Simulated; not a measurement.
# Ni8U2Sn2, PBE: a self-consistent calculation at fixed positions

Program: an electronic-structure code (development build), plane waves with its own PAW datasets. The cell matches entry 1523276 of the Crystallography Open Database, at 1.023 times its volume per atom.

## Input

Lengths are in Å, energies in eV and positions fractional. Keys for the starting density, mixing and convergence are left out.

```yaml
crystal:
  lattice:
    - [3.51875273, 7.03750547, 3.51875273]
    - [3.51875273, 0.0, 3.51875273]
    - [-3.51875273, 0.0, 3.51875273]
  atoms:
    - { symbol: Ni, position: [0.125, 0.625, 0.5], spin: 2.0 }
    - { symbol: Ni, position: [0.625, 0.625, 0.0], spin: 2.0 }
    - { symbol: Ni, position: [0.375, 0.625, 0.75], spin: 2.0 }
    - { symbol: Ni, position: [0.875, 0.625, 0.25], spin: 2.0 }
    - { symbol: Ni, position: [0.375, 0.625, 0.25], spin: 2.0 }
    - { symbol: Ni, position: [0.875, 0.625, 0.75], spin: 2.0 }
    - { symbol: Ni, position: [0.125, 0.125, 0.5], spin: 2.0 }
    - { symbol: Ni, position: [0.625, 0.125, 0.0], spin: 2.0 }
    - { symbol: U, position: [0.0, 0.0, 0.0], spin: -2.0 }
    - { symbol: U, position: [0.5, 0.0, 0.5], spin: -2.0 }
    - { symbol: Sn, position: [0.25, 0.25, 0.0], spin: 0.0 }
    - { symbol: Sn, position: [0.75, 0.25, 0.5], spin: 0.0 }
kpoints:
  mp_grid: { grid: [3, 5, 4], shift: [0.5, 0.5, 0.0] }
magnetization:
  spin_polarized: true
scf:
  occupations: { method: fermi_dirac }
hamiltonian:
  pseudopotentials: { kind: paw }
  xc: pbe
basis:
  ecutwfc: 420
```

## Result

- Free energy: -86950.3566 eV per cell, -7245.8630 eV per atom (its zero depends on the PAW datasets)
- Energy extrapolated to zero smearing: -86950.0572 eV per cell
- Valence electrons: 200
- k-points at the start of the run: 24
- Spin: collinear
- Total spin moment of the cell: about -2.1 μB

Electrons near each atom are the smooth valence density's integral over a sphere (radii in Å: Ni 1.38, U 1.40, Sn 1.40). The spheres may overlap, only waves up to 11 Å⁻¹ are summed, and the values aren't ionic charges. The spin moments are the program's own, from other spheres that don't overlap.

| Atom | Electrons | Spin moment, μB |
|---|---|---|
| Ni 1 | 17.90 | 0.12 |
| Ni 2 | 17.90 | 0.12 |
| Ni 3 | 17.90 | 0.12 |
| Ni 4 | 17.90 | 0.12 |
| Ni 5 | 17.90 | 0.12 |
| Ni 6 | 17.90 | 0.12 |
| Ni 7 | 17.90 | 0.12 |
| Ni 8 | 17.90 | 0.12 |
| U 9 | 10.90 | -1.30 |
| U 10 | 10.90 | -1.30 |
| Sn 11 | 12.30 | -0.01 |
| Sn 12 | 12.30 | -0.01 |

Long-wave Fourier components of the smooth valence density, as the integral over the cell of the density times exp(-iG·r), in electrons:

| h k l | d, Å | Re | Im |
|---|---|---|---|
| 0 1 0 | 4.063 | -27.0 | 23.2 |
| 1 0 1 | 4.063 | -27.0 | 23.2 |
| 1 0 -1 | 4.063 | -27.0 | 23.2 |
| 2 1 0 | 4.063 | -27.0 | -23.2 |
| 2 0 0 | 3.519 | -4.69 | 0.00 |
| 1 1 1 | 3.519 | -4.69 | 0.00 |
| 1 1 -1 | 3.519 | -4.69 | 0.00 |
| 1 -1 -1 | 2.488 | 21.0 | 0.00 |
| 1 -1 1 | 2.488 | 21.0 | 0.00 |
| 3 1 1 | 2.488 | 21.0 | 0.00 |
| 3 1 -1 | 2.488 | 21.0 | 0.00 |
| 0 0 2 | 2.488 | 21.0 | 0.00 |
| 2 2 0 | 2.488 | 21.0 | 0.00 |
| 2 -1 0 | 2.122 | 35.8 | -42.3 |

This state isn't known to be the ground state. An open f shell has many self-consistent states, and a run often ends in a higher one.
